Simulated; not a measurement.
# FeSnCu2S4, r2SCAN: a self-consistent calculation at fixed positions

Program: an electronic-structure code (development build), plane waves with its own PAW datasets. The cell is a slab in vacuum. It was generated, and needn't be a real material.

## Input

Lengths are in Å, energies in eV and positions fractional. Keys for the starting density, mixing and convergence are left out.

```yaml
crystal:
  lattice:
    - [6.49376, 0.0, 0.0]
    - [-1.839943, -6.229514, 0.0]
    - [0.0, 0.0, 11.935475]
  atoms:
    - { symbol: Fe, position: [0.151964, 0.877558, 0.075406], spin: 4.0 }
    - { symbol: Sn, position: [0.621071, 0.351849, 0.09095] }
    - { symbol: Cu, position: [0.601962, 0.859958, 0.241933], spin: 1.0 }
    - { symbol: Cu, position: [0.146299, 0.396948, 0.243215], spin: 1.0 }
    - { symbol: S, position: [0.223218, 0.223868, 0.082371] }
    - { symbol: S, position: [0.732191, 0.238017, 0.252455] }
    - { symbol: S, position: [0.759485, 0.791465, 0.074632] }
    - { symbol: S, position: [0.287767, 0.757246, 0.247604] }
kpoints:
  mp_grid: { grid: [3, 3, 1], shift: [0.0, 0.0, 0.0] }
magnetization:
  spin_polarized: true
scf:
  occupations: { method: fermi_dirac, width: 0.1287 }
hamiltonian:
  pseudopotentials: { kind: paw }
  xc: r2scan
basis:
  ecutwfc: 500
```

## Result

- Free energy: -27408.9781 eV per cell, -3426.1223 eV per atom (its zero depends on the PAW datasets)
- Energy extrapolated to zero smearing: -27408.8637 eV per cell
- Valence electrons: 92
- k-points at the start of the run: 5
- Spin: collinear
- Total spin moment of the cell: about 3.9 μB

Electrons near each atom are the smooth valence density's integral over a sphere (radii in Å: Fe 1.40, Sn 1.40, Cu 1.40, S 1.32). The spheres may overlap, only waves up to 11 Å⁻¹ are summed, and the values aren't ionic charges. The spin moments are the program's own, from other spheres that don't overlap.

| Atom | Electrons | Spin moment, μB |
|---|---|---|
| Fe 1 | 15.17 | 3.30 |
| Sn 2 | 12.26 | -0.02 |
| Cu 3 | 18.83 | -0.02 |
| Cu 4 | 18.32 | 0.01 |
| S 5 | 5.42 | 0.06 |
| S 6 | 5.39 | -0.04 |
| S 7 | 5.21 | 0.03 |
| S 8 | 5.61 | 0.05 |

Long-wave Fourier components of the smooth valence density, as the integral over the cell of the density times exp(-iG·r), in electrons:

| h k l | d, Å | Re | Im |
|---|---|---|---|
| 0 0 1 | 11.935 | 36.8 | -68.3 |
| 0 1 0 | 6.229 | 3.13 | 3.38 |
| 1 0 0 | 6.228 | -4.34 | -6.84 |
| 0 0 2 | 5.968 | -26.1 | -33.9 |
| 0 1 1 | 5.523 | 7.24 | 1.65 |
| 0 1 -1 | 5.523 | 2.72 | 1.02 |
| 1 0 1 | 5.521 | -3.62 | 1.73 |
| 1 0 -1 | 5.521 | 5.52 | -8.77 |
| 1 -1 0 | 5.202 | -4.41 | 11.0 |
| 1 -1 1 | 4.769 | 27.5 | -11.1 |
| 1 -1 -1 | 4.769 | -17.8 | -25.7 |
| 0 1 2 | 4.309 | 6.42 | -4.18 |
| 0 1 -2 | 4.309 | 5.66 | 2.88 |
| 1 0 2 | 4.309 | 3.50 | 0.58 |

This state isn't known to be the ground state.
